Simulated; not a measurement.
# S4GeHgCu2, r2SCAN +U: a self-consistent calculation at fixed positions

Program: an electronic-structure code (development build), plane waves with its own PAW datasets. The cell is strained, with displaced atoms. It was generated, and needn't be a real material.

## Input

Lengths are in Å, energies in eV and positions fractional. Keys for the starting density, mixing and convergence are left out.

```yaml
crystal:
  lattice:
    - [0.106273, 5.306187, 0.043128]
    - [5.339231, 0.106273, 0.043655]
    - [2.680816, 2.664801, -5.121724]
  atoms:
    - { symbol: S, position: [0.394497, 0.40731, 0.736563] }
    - { symbol: S, position: [0.608141, 0.142622, 0.265871] }
    - { symbol: S, position: [0.868896, 0.856508, 0.734365] }
    - { symbol: S, position: [0.141887, 0.605495, 0.26781] }
    - { symbol: Ge, position: [0.510771, 0.500964, 0.996417] }
    - { symbol: Hg, position: [0.00243, 0.989974, 0.990701] }
    - { symbol: Cu, position: [0.751392, 0.248233, 0.506764] }
    - { symbol: Cu, position: [0.252406, 0.744732, 0.497805] }
kpoints:
  mp_grid: { grid: [4, 4, 4], shift: [0.0, 0.0, 0.0] }
magnetization:
  spin_polarized: true
scf:
  occupations: { method: fermi_dirac }
hamiltonian:
  pseudopotentials: { kind: paw }
  xc: r2scan
  hubbard:
    projectors: all-electron-ortho-atomic
    sites: [{ species: Cu, l: d, u_eff: 3.03 }]
basis:
  ecutwfc: 500
```

## Result

- Free energy: -35018.3970 eV per cell, -4377.2996 eV per atom (its zero depends on the PAW datasets)
- Energy extrapolated to zero smearing: -35018.3966 eV per cell
- Valence electrons: 96
- k-points at the start of the run: 36
- Spin: collinear, with every site's spin moment under 0.01 μB

Electrons near each atom are the smooth valence density's integral over a sphere (radii in Å: S 1.32, Ge 1.40, Hg 1.40, Cu 1.40). The spheres may overlap, only waves up to 11 Å⁻¹ are summed, and the values aren't ionic charges.

| Atom | Electrons |
|---|---|
| S 1 | 5.60 |
| S 2 | 5.57 |
| S 3 | 5.64 |
| S 4 | 5.60 |
| Ge 5 | 13.45 |
| Hg 6 | 18.82 |
| Cu 7 | 18.97 |
| Cu 8 | 19.13 |

Long-wave Fourier components of the smooth valence density, as the integral over the cell of the density times exp(-iG·r), in electrons:

| h k l | d, Å | Re | Im |
|---|---|---|---|
| 0 0 1 | 5.164 | -7.50 | 1.74 |
| 0 1 0 | 4.771 | 2.58 | 1.37 |
| 1 0 0 | 4.747 | 3.41 | 0.40 |
| 0 1 1 | 4.710 | 4.24 | 1.46 |
| 1 0 1 | 4.687 | 2.65 | 1.42 |
| 1 1 1 | 3.838 | -6.52 | 0.38 |
| 1 -1 0 | 3.688 | -6.62 | -0.65 |
| 1 1 0 | 3.115 | 52.7 | 11.2 |
| 1 1 2 | 3.047 | 50.9 | -9.23 |
| 1 -1 1 | 3.002 | 51.3 | 8.24 |
| 1 -1 -1 | 3.002 | 51.2 | -13.4 |
| 0 1 -1 | 2.914 | 3.45 | 0.39 |
| 1 0 -1 | 2.908 | 4.42 | -0.14 |
| 0 1 2 | 2.872 | 1.73 | 1.57 |

This state isn't known to be the ground state.
